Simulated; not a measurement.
# Pb6Rb2Lu, r2SCAN: a self-consistent calculation at fixed positions

Program: an electronic-structure code (development build), plane waves with its own PAW datasets. The cell is a known structure type with other elements put in, at an estimated volume. It was generated, and needn't be a real material.

## Input

Lengths are in Å, energies in eV and positions fractional. Keys for the starting density, mixing and convergence are left out.

```yaml
crystal:
  lattice:
    - [4.069716, 7.04895, 0.0]
    - [-4.069716, 7.04895, 0.0]
    - [0.0, 0.0, 4.550952]
  atoms:
    - { symbol: Pb, position: [0.22, 0.78, 0.5] }
    - { symbol: Pb, position: [0.78, 0.0, 0.5] }
    - { symbol: Pb, position: [0.0, 0.22, 0.5] }
    - { symbol: Rb, position: [0.3333, 0.3334, 0.5] }
    - { symbol: Rb, position: [0.6667, 0.6666, 0.5] }
    - { symbol: Pb, position: [0.64, 0.36, 0.0] }
    - { symbol: Pb, position: [0.36, 0.0, 0.0] }
    - { symbol: Pb, position: [0.0, 0.64, 0.0] }
    - { symbol: Lu, position: [0.0, 0.0, 0.0] }
kpoints:
  mp_grid: { grid: [3, 3, 4], shift: [0.0, 0.0, 0.0] }
magnetization:
  spin_polarized: false
scf:
  occupations: { method: fermi_dirac }
  lower_state_search: "off"
hamiltonian:
  pseudopotentials: { kind: paw }
  xc: r2scan
basis:
  ecutwfc: 500
```

## Result

- Free energy: -92822.6446 eV per cell, -10313.6272 eV per atom (its zero depends on the PAW datasets)
- Energy extrapolated to zero smearing: -92822.5661 eV per cell
- Valence electrons: 127
- k-points at the start of the run: 12
- Spin: not polarised

Electrons near each atom are the smooth valence density's integral over a sphere (radii in Å: Pb 1.40, Rb 1.40, Lu 1.40). The spheres may overlap, only waves up to 11 Å⁻¹ are summed, and the values aren't ionic charges.

| Atom | Electrons |
|---|---|
| Pb 1 | 12.20 |
| Pb 2 | 12.20 |
| Pb 3 | 12.20 |
| Rb 4 | 7.56 |
| Rb 5 | 7.56 |
| Pb 6 | 12.09 |
| Pb 7 | 12.09 |
| Pb 8 | 12.09 |
| Lu 9 | 23.24 |

Long-wave Fourier components of the smooth valence density, as its integral over the cell times exp(-iG·r), in electrons:

| h k l | d, Å | Re | Im |
|---|---|---|---|
| 0 1 0 | 7.049 | 29.0 | 0.00 |
| 1 0 0 | 7.049 | 29.0 | 0.00 |
| 1 1 0 | 7.049 | 29.0 | 0.00 |
| 0 0 1 | 4.551 | 8.76 | 0.00 |
| 1 2 0 | 4.070 | 11.5 | -8.84 |
| 1 -1 0 | 4.070 | 11.5 | -8.84 |
| 2 1 0 | 4.070 | 11.5 | 8.84 |
| 0 1 1 | 3.823 | 9.50 | 0.00 |
| 0 1 -1 | 3.823 | 9.50 | 0.00 |
| 1 0 1 | 3.823 | 9.49 | 0.00 |
| 1 0 -1 | 3.823 | 9.49 | 0.00 |
| 1 1 1 | 3.823 | 9.49 | 0.00 |
| 1 1 -1 | 3.823 | 9.49 | 0.00 |
| 0 2 0 | 3.525 | 11.7 | 0.00 |

This state isn't known to be the ground state.
